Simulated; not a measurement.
# Au3Ga3La3, a composed functional: a self-consistent calculation at fixed positions

Program: an electronic-structure code (development build), plane waves with its own PAW datasets. The cell is a known structure type with other elements put in, at an estimated volume. It was generated, and needn't be a real material.

## Input

Lengths are in Å, energies in eV and positions fractional. Keys for the starting density, mixing and convergence are left out.

```yaml
crystal:
  lattice:
    - [7.494425, 0.0, 0.0]
    - [-3.747212, 6.490364, 0.0]
    - [0.0, 0.0, 4.185123]
  atoms:
    - { symbol: Au, position: [0.0, 0.0, 0.5] }
    - { symbol: Ga, position: [0.245, 0.0, 0.0] }
    - { symbol: Ga, position: [0.755, 0.755, 0.0] }
    - { symbol: Ga, position: [0.0, 0.245, 0.0] }
    - { symbol: Au, position: [0.3333, 0.6667, 0.0] }
    - { symbol: Au, position: [0.6667, 0.3333, 0.0] }
    - { symbol: La, position: [0.585, 0.0, 0.5] }
    - { symbol: La, position: [0.415, 0.415, 0.5] }
    - { symbol: La, position: [0.0, 0.585, 0.5] }
kpoints:
  mp_grid: { grid: [2, 2, 3], shift: [0, 0, 0] }
magnetization:
  spin_polarized: false
scf:
  occupations: { method: fermi_dirac }
hamiltonian:
  pseudopotentials: { kind: paw }
  xc: { preset: r2scan0, exx: 0.14 }
basis:
  ecutwfc: 500
```

## Result

The hybrid ran on the mesh above. Its free energy and density were then corrected to a 3×3×4 mesh, by adding the change that an r2SCAN run showed between the two meshes.

- Free energy: -69655.5112 eV per cell, -7739.5012 eV per atom (its zero depends on the PAW datasets)
- Valence electrons: 129
- k-points at the start of the run: 6
- Spin: not polarised

Electrons near each atom are the smooth valence density's integral over a sphere (radii in Å: Au 1.40, Ga 1.40, La 1.40). The spheres may overlap, only waves up to 11 Å⁻¹ are summed, and the values aren't ionic charges.

| Atom | Electrons |
|---|---|
| Au 1 | 17.99 |
| Ga 2 | 11.95 |
| Ga 3 | 11.94 |
| Ga 4 | 11.95 |
| Au 5 | 18.02 |
| Au 6 | 18.02 |
| La 7 | 8.18 |
| La 8 | 8.18 |
| La 9 | 8.18 |

Long-wave Fourier components of the smooth valence density, as the integral over the cell of the density times exp(-iG·r), in electrons:

| h k l | d, Å | Re | Im |
|---|---|---|---|
| 0 1 0 | 6.490 | 6.46 | 0.00 |
| 1 0 0 | 6.490 | 6.46 | 0.00 |
| 1 -1 0 | 6.490 | 6.45 | 0.00 |
| 0 0 1 | 4.185 | 27.9 | 0.00 |
| 1 1 0 | 3.747 | 25.2 | -9.29 |
| 1 -2 0 | 3.747 | 25.2 | -9.29 |
| 2 -1 0 | 3.747 | 25.2 | 9.29 |
| 0 1 1 | 3.517 | -12.6 | 0.00 |
| 0 1 -1 | 3.517 | -12.6 | 0.00 |
| 1 0 1 | 3.517 | -12.6 | 0.00 |
| 1 0 -1 | 3.517 | -12.6 | 0.00 |
| 1 -1 1 | 3.517 | -12.6 | 0.00 |
| 1 -1 -1 | 3.517 | -12.6 | 0.00 |
| 0 2 0 | 3.245 | -0.74 | 0.00 |

This state isn't known to be the ground state.
